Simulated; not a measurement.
# Cr2F6, r2SCAN +U: a self-consistent calculation at fixed positions

Program: an electronic-structure code (development build), plane waves with its own PAW datasets. The cell matches entry 2102652 of the Crystallography Open Database, at 1.030 times its volume per atom.

## Input

Lengths are in Å, energies in eV and positions fractional. Keys for the starting density, mixing and convergence are left out.

```yaml
crystal:
  lattice:
    - [2.51769334, 1.4535901, 4.44809153]
    - [-2.51769334, 1.4535901, 4.44809153]
    - [0.0, -2.90718019, 4.44809153]
  atoms:
    - { symbol: Cr, position: [0.0, 0.0, 0.0], spin: 3.0 }
    - { symbol: Cr, position: [0.5, 0.5, 0.5], spin: 3.0 }
    - { symbol: F, position: [0.8653, 0.6347, 0.25] }
    - { symbol: F, position: [0.25, 0.8653, 0.6347] }
    - { symbol: F, position: [0.6347, 0.25, 0.8653] }
    - { symbol: F, position: [0.1347, 0.3653, 0.75] }
    - { symbol: F, position: [0.75, 0.1347, 0.3653] }
    - { symbol: F, position: [0.3653, 0.75, 0.1347] }
kpoints:
  mp_grid: { grid: [4, 4, 4], shift: [0.5, 0.5, 0.5] }
magnetization:
  spin_polarized: true
scf:
  occupations: { method: fermi_dirac, width: 0.0394 }
hamiltonian:
  pseudopotentials: { kind: paw }
  xc: r2scan
  hubbard:
    projectors: all-electron-ortho-atomic
    sites: [{ species: Cr, l: d, u_eff: 6.78 }]
basis:
  ecutwfc: 500
```

## Result

- Free energy: -11625.1349 eV per cell, -1453.1419 eV per atom (its zero depends on the PAW datasets)
- Energy extrapolated to zero smearing: -11625.1349 eV per cell
- Valence electrons: 70
- k-points at the start of the run: 10
- Spin: collinear
- Total spin moment of the cell: about 6.0 μB

Electrons near each atom are the smooth valence density's integral over a sphere (radii in Å: Cr 1.40, F 0.96). The spheres may overlap, only waves up to 11 Å⁻¹ are summed, and the values aren't ionic charges. The spin moments are the program's own, from other spheres that don't overlap.

| Atom | Electrons | Spin moment, μB |
|---|---|---|
| Cr 1 | 13.95 | 2.46 |
| Cr 2 | 13.95 | 2.46 |
| F 3 | 6.81 | 0.00 |
| F 4 | 6.81 | 0.00 |
| F 5 | 6.81 | 0.00 |
| F 6 | 6.81 | 0.00 |
| F 7 | 6.81 | 0.00 |
| F 8 | 6.81 | 0.00 |

Long-wave Fourier components of the smooth valence density, as its integral over the cell times exp(-iG·r), in electrons:

| h k l | d, Å | Re | Im |
|---|---|---|---|
| 1 1 0 | 3.650 | 26.0 | 0.00 |
| 0 1 1 | 3.650 | 26.0 | 0.00 |
| 1 0 1 | 3.650 | 26.0 | 0.00 |
| 1 2 1 | 2.650 | 11.6 | 0.00 |
| 2 1 1 | 2.650 | 11.6 | 0.00 |
| 1 1 2 | 2.650 | 11.6 | 0.00 |
| 0 1 -1 | 2.518 | 2.58 | 0.00 |
| 1 0 -1 | 2.518 | 2.58 | 0.00 |
| 1 -1 0 | 2.518 | 2.58 | 0.00 |
| 2 2 2 | 2.224 | -12.2 | 0.00 |
| 1 2 0 | 2.191 | 20.4 | 0.00 |
| 2 1 0 | 2.191 | -20.4 | 0.00 |
| 0 2 1 | 2.191 | -20.4 | 0.00 |
| 2 0 1 | 2.191 | 20.4 | 0.00 |

This state isn't known to be the ground state.
